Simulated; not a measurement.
# K2GaCl6, a composed functional: a self-consistent calculation at fixed positions

Program: an electronic-structure code (development build), plane waves with its own PAW datasets. The cell is a known structure type with other elements put in, at an estimated volume, with no exact symmetry. It was generated, and needn't be a real material.

## Input

Lengths are in Å, energies in eV and positions fractional. Keys for the starting density, mixing and convergence are left out.

```yaml
crystal:
  lattice:
    - [0.03463104, 5.10148054, 5.14300727]
    - [4.79310485, 0.00407078, 5.17356754]
    - [4.81639038, 5.15532733, -0.01921575]
  atoms:
    - { symbol: K, position: [0.271439, 0.234532, 0.253888] }
    - { symbol: K, position: [0.731881, 0.759986, 0.73364] }
    - { symbol: Ga, position: [0.993047, 0.987183, 0.999011] }
    - { symbol: Cl, position: [0.73685, 0.25105, 0.243098] }
    - { symbol: Cl, position: [0.246936, 0.743485, 0.238242] }
    - { symbol: Cl, position: [0.280821, 0.733629, 0.764815] }
    - { symbol: Cl, position: [0.78852, 0.219953, 0.76925] }
    - { symbol: Cl, position: [0.222541, 0.251196, 0.779463] }
    - { symbol: Cl, position: [0.742934, 0.757893, 0.249978] }
kpoints:
  mp_grid: { grid: [3, 3, 3], shift: [0.0, 0.5, 0.0] }
magnetization:
  spin_polarized: false
scf:
  occupations: { method: fermi_dirac }
  lower_state_search: "off"
hamiltonian:
  pseudopotentials: { kind: paw }
  xc: { exchange: r2scan, correlation: pbe }
basis:
  ecutwfc: 500
```

## Result

- Free energy: -13390.1983 eV per cell, -1487.7998 eV per atom (its zero depends on the PAW datasets)
- Energy extrapolated to zero smearing: -13390.0760 eV per cell
- Valence electrons: 73
- k-points at the start of the run: 14
- Spin: not polarised

Electrons near each atom are the smooth valence density's integral over a sphere (radii in Å: K 1.40, Ga 1.40, Cl 1.28). The spheres may overlap, only waves up to 11 Å⁻¹ are summed, and the values aren't ionic charges.

| Atom | Electrons |
|---|---|
| K 1 | 7.78 |
| K 2 | 7.79 |
| Ga 3 | 11.93 |
| Cl 4 | 6.16 |
| Cl 5 | 6.16 |
| Cl 6 | 6.19 |
| Cl 7 | 6.26 |
| Cl 8 | 6.16 |
| Cl 9 | 6.19 |

Long-wave Fourier components of the smooth valence density, as its integral over the cell times exp(-iG·r), in electrons:

| h k l | d, Å | Re | Im |
|---|---|---|---|
| 0 0 1 | 5.831 | 13.5 | -0.13 |
| 1 1 1 | 5.804 | 16.3 | 1.44 |
| 0 1 0 | 5.793 | 12.9 | 1.00 |
| 1 0 0 | 5.749 | 10.1 | 0.50 |
| 1 1 0 | 5.168 | 8.12 | 0.34 |
| 1 0 1 | 5.126 | 8.58 | 0.93 |
| 0 1 1 | 4.787 | 7.89 | -0.41 |
| 0 1 -1 | 3.657 | 12.6 | -0.67 |
| 2 1 1 | 3.622 | 12.1 | 1.65 |
| 1 1 2 | 3.519 | 12.6 | 2.25 |
| 1 2 1 | 3.516 | 12.2 | 3.79 |
| 1 0 -1 | 3.508 | 12.6 | -2.37 |
| 1 -1 0 | 3.478 | 12.7 | 3.23 |
| 1 1 -1 | 3.100 | 8.11 | 0.79 |

This state isn't known to be the ground state.
